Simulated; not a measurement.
# Tl3S3As, r2SCAN: a self-consistent calculation at fixed positions

Program: an electronic-structure code (development build), plane waves with its own PAW datasets. The cell is a known structure type with other elements put in, then strained and with its atoms displaced. It was generated, and needn't be a real material.

## Input

Lengths are in Å, energies in eV and positions fractional. Keys for the starting density, mixing and convergence are left out.

```yaml
crystal:
  lattice:
    - [4.795172, 2.76673, 2.294114]
    - [-4.799347, 2.769459, 2.29954]
    - [0.000275, -5.53227, 2.292094]
  atoms:
    - { symbol: Tl, position: [0.203698, 0.216629, 0.580037] }
    - { symbol: Tl, position: [0.568711, 0.208651, 0.189762] }
    - { symbol: Tl, position: [0.213693, 0.594266, 0.212932] }
    - { symbol: S, position: [0.649468, 0.646072, 0.036267] }
    - { symbol: S, position: [0.013549, 0.629849, 0.641244] }
    - { symbol: S, position: [0.631271, 0.039878, 0.648539] }
    - { symbol: As, position: [0.749423, 0.740092, 0.775364] }
kpoints:
  mp_grid: { grid: [4, 4, 4], shift: [0.0, 0.0, 0.0] }
magnetization:
  spin_polarized: false
scf:
  occupations: { method: fermi_dirac }
  lower_state_search: "off"
hamiltonian:
  pseudopotentials: { kind: paw }
  xc: r2scan
basis:
  ecutwfc: 500
```

## Result

- Free energy: -41958.0443 eV per cell, -5994.0063 eV per atom (its zero depends on the PAW datasets)
- Energy extrapolated to zero smearing: -41957.9978 eV per cell
- Valence electrons: 72
- k-points at the start of the run: 36
- Spin: not polarised

Electrons near each atom are the smooth valence density's integral over a sphere (radii in Å: Tl 1.40, S 1.32, As 1.40). The spheres may overlap, only waves up to 11 Å⁻¹ are summed, and the values aren't ionic charges.

| Atom | Electrons |
|---|---|
| Tl 1 | 11.18 |
| Tl 2 | 11.19 |
| Tl 3 | 11.19 |
| S 4 | 5.55 |
| S 5 | 5.35 |
| S 6 | 5.21 |
| As 7 | 14.59 |

Long-wave Fourier components of the smooth valence density, as its integral over the cell times exp(-iG·r), in electrons:

| h k l | d, Å | Re | Im |
|---|---|---|---|
| 0 1 0 | 5.306 | -6.03 | 4.46 |
| 1 0 0 | 5.300 | -5.39 | 4.03 |
| 0 0 1 | 5.297 | -2.02 | 4.40 |
| 1 -1 0 | 4.797 | 6.14 | -1.42 |
| 0 1 -1 | 4.795 | 5.82 | 2.65 |
| 1 0 -1 | 4.792 | 5.99 | 2.25 |
| 1 -1 -1 | 3.557 | -2.34 | -21.7 |
| 1 1 -1 | 3.556 | -5.37 | 22.4 |
| 1 -1 1 | 3.555 | -2.04 | 18.8 |
| 1 1 0 | 3.181 | -16.8 | 11.8 |
| 0 1 1 | 3.181 | -14.1 | 12.9 |
| 1 0 1 | 3.179 | -18.1 | 14.9 |
| 1 -2 0 | 2.859 | 6.19 | -8.14 |
| 0 2 -1 | 2.858 | 4.59 | 7.14 |

This state isn't known to be the ground state.
